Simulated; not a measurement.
# O3YCr, a composed functional: a self-consistent calculation at fixed positions

Program: an electronic-structure code (development build), plane waves with its own PAW datasets. The cell is a known structure type with other elements put in, then strained and with its atoms displaced. It was generated, and needn't be a real material.

## Input

Lengths are in Å, energies in eV and positions fractional. Keys for the starting density, mixing and convergence are left out.

```yaml
crystal:
  lattice:
    - [3.905721, 0.001351, 0.00406]
    - [0.001351, 3.900162, -0.00479]
    - [0.00406, -0.00479, 3.904106]
  atoms:
    - { symbol: O, position: [0.489938, 0.516208, 0.989744] }
    - { symbol: O, position: [0.965968, 0.427375, 0.502727] }
    - { symbol: O, position: [0.51595, 0.990847, 0.473545] }
    - { symbol: "Y", position: [0.991402, 0.977618, 0.033831] }
    - { symbol: Cr, position: [0.507825, 0.433158, 0.482898] }
kpoints:
  mp_grid: { grid: [5, 5, 5], shift: [0.0, 0.5, 0.0] }
magnetization:
  spin_polarized: false
scf:
  occupations: { method: fermi_dirac }
  lower_state_search: "off"
hamiltonian:
  pseudopotentials: { kind: paw }
  xc: { exchange: r2scan, correlation: pbe }
basis:
  ecutwfc: 500
```

## Result

- Free energy: -8951.5713 eV per cell, -1790.3143 eV per atom (its zero depends on the PAW datasets)
- Energy extrapolated to zero smearing: -8951.4729 eV per cell
- Valence electrons: 43
- k-points at the start of the run: 63
- Spin: not polarised

Electrons near each atom are the smooth valence density's integral over a sphere (radii in Å: O 0.95, Y 1.40, Cr 1.40). The spheres may overlap, only waves up to 11 Å⁻¹ are summed, and the values aren't ionic charges.

| Atom | Electrons |
|---|---|
| O 1 | 5.73 |
| O 2 | 5.77 |
| O 3 | 5.80 |
| Y 4 | 8.55 |
| Cr 5 | 14.86 |

Long-wave Fourier components of the smooth valence density, as the integral over the cell of the density times exp(-iG·r), in electrons:

| h k l | d, Å | Re | Im |
|---|---|---|---|
| 1 0 0 | 3.906 | -9.33 | 2.17 |
| 0 0 1 | 3.904 | -9.29 | -3.02 |
| 0 1 0 | 3.900 | -7.88 | -4.91 |
| 1 0 1 | 2.764 | 9.22 | -1.35 |
| 0 1 -1 | 2.763 | 8.09 | 7.53 |
| 1 1 0 | 2.761 | 9.42 | 1.44 |
| 1 -1 0 | 2.759 | 8.34 | -1.96 |
| 1 0 -1 | 2.758 | 8.84 | -2.24 |
| 0 1 1 | 2.756 | 7.64 | 5.13 |
| 1 -1 1 | 2.256 | 6.83 | 1.57 |
| 1 1 -1 | 2.254 | 5.77 | 0.60 |
| 1 1 1 | 2.254 | 6.78 | -0.83 |
| 1 -1 -1 | 2.250 | 7.57 | 2.99 |
| 2 0 0 | 1.953 | 17.4 | 0.67 |

This state isn't known to be the ground state. Spin polarisation was switched off, and a magnetic state may lie much lower.
